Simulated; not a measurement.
# Ga3Pd9Li3, a composed functional: a self-consistent calculation at fixed positions

Program: an electronic-structure code (development build), plane waves with its own PAW datasets. The cell is a known structure type with other elements put in, at an estimated volume. It was generated, and needn't be a real material.

## Input

Lengths are in Å, energies in eV and positions fractional. Keys for the starting density, mixing and convergence are left out.

```yaml
crystal:
  lattice:
    - [4.77273104, 8.26661126, 0.0]
    - [-4.77273104, 8.26661126, 0.0]
    - [0.0, 0.0, 2.86074436]
  atoms:
    - { symbol: Ga, position: [0.0, 0.0, 0.5] }
    - { symbol: Ga, position: [0.3333, 0.3334, 0.0] }
    - { symbol: Ga, position: [0.6667, 0.6666, 0.0] }
    - { symbol: Pd, position: [0.5169, 0.3212, 0.5] }
    - { symbol: Pd, position: [0.3212, 0.1619, 0.5] }
    - { symbol: Pd, position: [0.1619, 0.5169, 0.5] }
    - { symbol: Pd, position: [0.8381, 0.6788, 0.5] }
    - { symbol: Pd, position: [0.4831, 0.8381, 0.5] }
    - { symbol: Pd, position: [0.6788, 0.4831, 0.5] }
    - { symbol: Li, position: [0.3314, 0.6686, 0.0] }
    - { symbol: Li, position: [0.6686, 0.0, 0.0] }
    - { symbol: Li, position: [0.0, 0.3314, 0.0] }
    - { symbol: Pd, position: [0.8221, 0.1779, 0.0] }
    - { symbol: Pd, position: [0.1779, 0.0, 0.0] }
    - { symbol: Pd, position: [0.0, 0.8221, 0.0] }
kpoints:
  mp_grid: { grid: [2, 2, 6], shift: [0.0, 0.0, 0.5] }
magnetization:
  spin_polarized: false
scf:
  occupations: { method: gaussian, width: 0.1802 }
  lower_state_search: "off"
hamiltonian:
  pseudopotentials: { kind: paw }
  xc: { exchange: { rpbe: 0.29, b88: 0.71 }, correlation: pbe }
basis:
  ecutwfc: 420
```

## Result

- Free energy: -74879.4482 eV per cell, -4991.9632 eV per atom (its zero depends on the PAW datasets)
- Energy extrapolated to zero smearing: -74879.4255 eV per cell
- Valence electrons: 210
- k-points at the start of the run: 9
- Spin: not polarised

Electrons near each atom are the smooth valence density's integral over a sphere (radii in Å: Ga 1.40, Pd 1.40, Li 1.40). The spheres may overlap, only waves up to 11 Å⁻¹ are summed, and the values aren't ionic charges.

| Atom | Electrons |
|---|---|
| Ga 1 | 13.75 |
| Ga 2 | 13.78 |
| Ga 3 | 13.78 |
| Pd 4 | 17.60 |
| Pd 5 | 17.60 |
| Pd 6 | 17.60 |
| Pd 7 | 17.60 |
| Pd 8 | 17.60 |
| Pd 9 | 17.60 |
| Li 10 | 2.59 |
| Li 11 | 2.59 |
| Li 12 | 2.59 |
| Pd 13 | 17.60 |
| Pd 14 | 17.60 |
| Pd 15 | 17.60 |

Long-wave Fourier components of the smooth valence density, as its integral over the cell times exp(-iG·r), in electrons:

| h k l | d, Å | Re | Im |
|---|---|---|---|
| 0 1 0 | 8.267 | 1.28 | 0.00 |
| 1 1 0 | 8.267 | 1.30 | 0.00 |
| 1 0 0 | 8.267 | 1.30 | 0.00 |
| 1 2 0 | 4.773 | 41.4 | -39.0 |
| 1 -1 0 | 4.773 | 41.4 | -39.0 |
| 2 1 0 | 4.773 | 41.4 | 39.0 |
| 0 2 0 | 4.133 | -6.10 | 0.00 |
| 2 2 0 | 4.133 | -6.12 | 0.00 |
| 2 0 0 | 4.133 | -6.12 | 0.00 |
| 1 3 0 | 3.124 | 4.35 | -1.12 |
| 1 -2 0 | 3.124 | 4.35 | -1.12 |
| 2 3 0 | 3.124 | 4.38 | -1.12 |
| 2 -1 0 | 3.124 | 4.38 | -1.12 |
| 3 1 0 | 3.124 | 4.37 | 1.12 |

This state isn't known to be the ground state.
